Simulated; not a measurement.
# Li2Br2, revPBE with spin-orbit coupling: a self-consistent calculation at fixed positions

Program: an electronic-structure code (development build), plane waves with its own PAW datasets. The cell is strained, with displaced atoms. It was generated, and needn't be a real material.

## Input

Lengths are in Å, energies in eV and positions fractional. Keys for the starting density, mixing and convergence are left out.

```yaml
crystal:
  lattice:
    - [-2.738951, 0.011907, 2.812964]
    - [2.780492, 0.068318, 2.854505]
    - [0.056411, 5.481131, 0.080226]
  atoms:
    - { symbol: Li, position: [0.014168, 0.025415, 0.004348] }
    - { symbol: Li, position: [0.49735, 0.491285, 0.487913] }
    - { symbol: Br, position: [0.993575, 0.981226, 0.499688] }
    - { symbol: Br, position: [0.487388, 0.502012, 0.982081] }
kpoints:
  mp_grid: { grid: [5, 5, 4], shift: [0.5, 0.0, 0.0] }
magnetization:
  noncollinear: true
  spin_orbit: true
scf:
  occupations: { method: fermi_dirac }
hamiltonian:
  pseudopotentials: { kind: paw_fr }
  xc: revpbe
basis:
  ecutwfc: 420
```

## Result

- Free energy: -5992.6347 eV per cell, -1498.1587 eV per atom (its zero depends on the PAW datasets)
- Energy extrapolated to zero smearing: -5992.6347 eV per cell
- Valence electrons: 20
- k-points at the start of the run: 51
- Spin: spinor wavefunctions, with every site's spin moment under 0.01 μB

Electrons near each atom are the smooth valence density's integral over a sphere (radii in Å: Li 1.40, Br 1.40). The spheres may overlap, only waves up to 11 Å⁻¹ are summed, and the values aren't ionic charges.

| Atom | Electrons |
|---|---|
| Li 1 | 2.49 |
| Li 2 | 2.48 |
| Br 3 | 6.14 |
| Br 4 | 6.15 |

Long-wave Fourier components of the smooth valence density, as its integral over the cell times exp(-iG·r), in electrons:

| h k l | d, Å | Re | Im |
|---|---|---|---|
| 0 0 1 | 5.479 | -0.03 | 0.36 |
| 0 1 0 | 3.982 | -0.05 | 0.11 |
| 1 0 0 | 3.925 | 0.00 | -0.39 |
| 0 1 1 | 3.275 | -3.01 | -0.87 |
| 1 0 1 | 3.199 | -2.73 | -0.82 |
| 1 0 -1 | 3.182 | -2.73 | -0.25 |
| 0 1 -1 | 3.169 | -2.66 | -0.27 |
| 1 1 0 | 2.833 | 8.55 | 0.26 |
| 1 -1 0 | 2.759 | 8.28 | 0.09 |
| 0 0 2 | 2.739 | 8.12 | 0.70 |
| 1 1 1 | 2.546 | -0.05 | -0.67 |
| 1 1 -1 | 2.487 | -0.02 | -0.72 |
| 1 -1 -1 | 2.485 | 0.01 | 0.46 |
| 1 -1 1 | 2.445 | -0.03 | 0.49 |

This state isn't known to be the ground state.
